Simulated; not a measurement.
# Cl6Rb2Ti, PBE: a self-consistent calculation at fixed positions

Program: an electronic-structure code (development build), plane waves with its own PAW datasets. The cell is a crystal's, with a point defect. It was generated, and needn't be a real material.

## Input

Lengths are in Å, energies in eV and positions fractional. Keys for the starting density, mixing and convergence are left out.

```yaml
crystal:
  lattice:
    - [0.049572, 4.729818, 4.748966]
    - [4.98885, -0.049186, 4.847724]
    - [4.931403, 4.771129, 0.008262]
  atoms:
    - { symbol: Cl, position: [0.031407, 0.982681, 0.986529] }
    - { symbol: Rb, position: [0.223774, 0.252191, 0.250375] }
    - { symbol: Rb, position: [0.675095, 0.791247, 0.816546] }
    - { symbol: Cl, position: [0.756341, 0.250344, 0.257166] }
    - { symbol: Cl, position: [0.265301, 0.750585, 0.194635] }
    - { symbol: Cl, position: [0.282028, 0.747814, 0.72347] }
    - { symbol: Ti, position: [0.733604, 0.231725, 0.751439] }
    - { symbol: Cl, position: [0.192969, 0.234507, 0.882899] }
    - { symbol: Cl, position: [0.728614, 0.760974, 0.310936] }
kpoints:
  mp_grid: { grid: [3, 3, 3], shift: [0.0, 0.0, 0.0] }
magnetization:
  spin_polarized: false
scf:
  occupations: { method: gaussian, width: 0.0406 }
  lower_state_search: "off"
hamiltonian:
  pseudopotentials: { kind: paw }
  xc: pbe
basis:
  ecutwfc: 420
```

## Result

- Free energy: -15511.3722 eV per cell, -1723.4858 eV per atom (its zero depends on the PAW datasets)
- Energy extrapolated to zero smearing: -15511.3655 eV per cell
- Valence electrons: 72
- k-points at the start of the run: 14
- Spin: not polarised

Electrons near each atom are the smooth valence density's integral over a sphere (radii in Å: Cl 1.28, Rb 1.40, Ti 1.40). The spheres may overlap, only waves up to 11 Å⁻¹ are summed, and the values aren't ionic charges.

| Atom | Electrons |
|---|---|
| Cl 1 | 6.46 |
| Rb 2 | 7.52 |
| Rb 3 | 7.52 |
| Cl 4 | 6.19 |
| Cl 5 | 6.38 |
| Cl 6 | 6.18 |
| Ti 7 | 10.40 |
| Cl 8 | 6.31 |
| Cl 9 | 6.14 |

Long-wave Fourier components of the smooth valence density, as its integral over the cell times exp(-iG·r), in electrons:

| h k l | d, Å | Re | Im |
|---|---|---|---|
| 0 1 0 | 5.660 | 9.28 | -3.53 |
| 1 1 1 | 5.582 | 1.79 | 4.19 |
| 0 0 1 | 5.573 | 11.2 | 2.55 |
| 1 0 0 | 5.508 | 2.17 | 2.73 |
| 0 1 1 | 4.934 | 6.38 | 1.28 |
| 1 1 0 | 4.793 | 7.85 | -5.14 |
| 1 0 1 | 4.774 | -0.94 | -8.50 |
| 1 2 1 | 3.476 | 8.75 | 5.67 |
| 1 -1 0 | 3.433 | -0.07 | 6.50 |
| 1 1 2 | 3.429 | -2.25 | -12.1 |
| 0 1 -1 | 3.415 | 3.67 | -3.91 |
| 1 0 -1 | 3.401 | 10.0 | -1.84 |
| 2 1 1 | 3.351 | 1.49 | -1.47 |
| 0 2 1 | 2.983 | 0.99 | -0.99 |

This state isn't known to be the ground state.
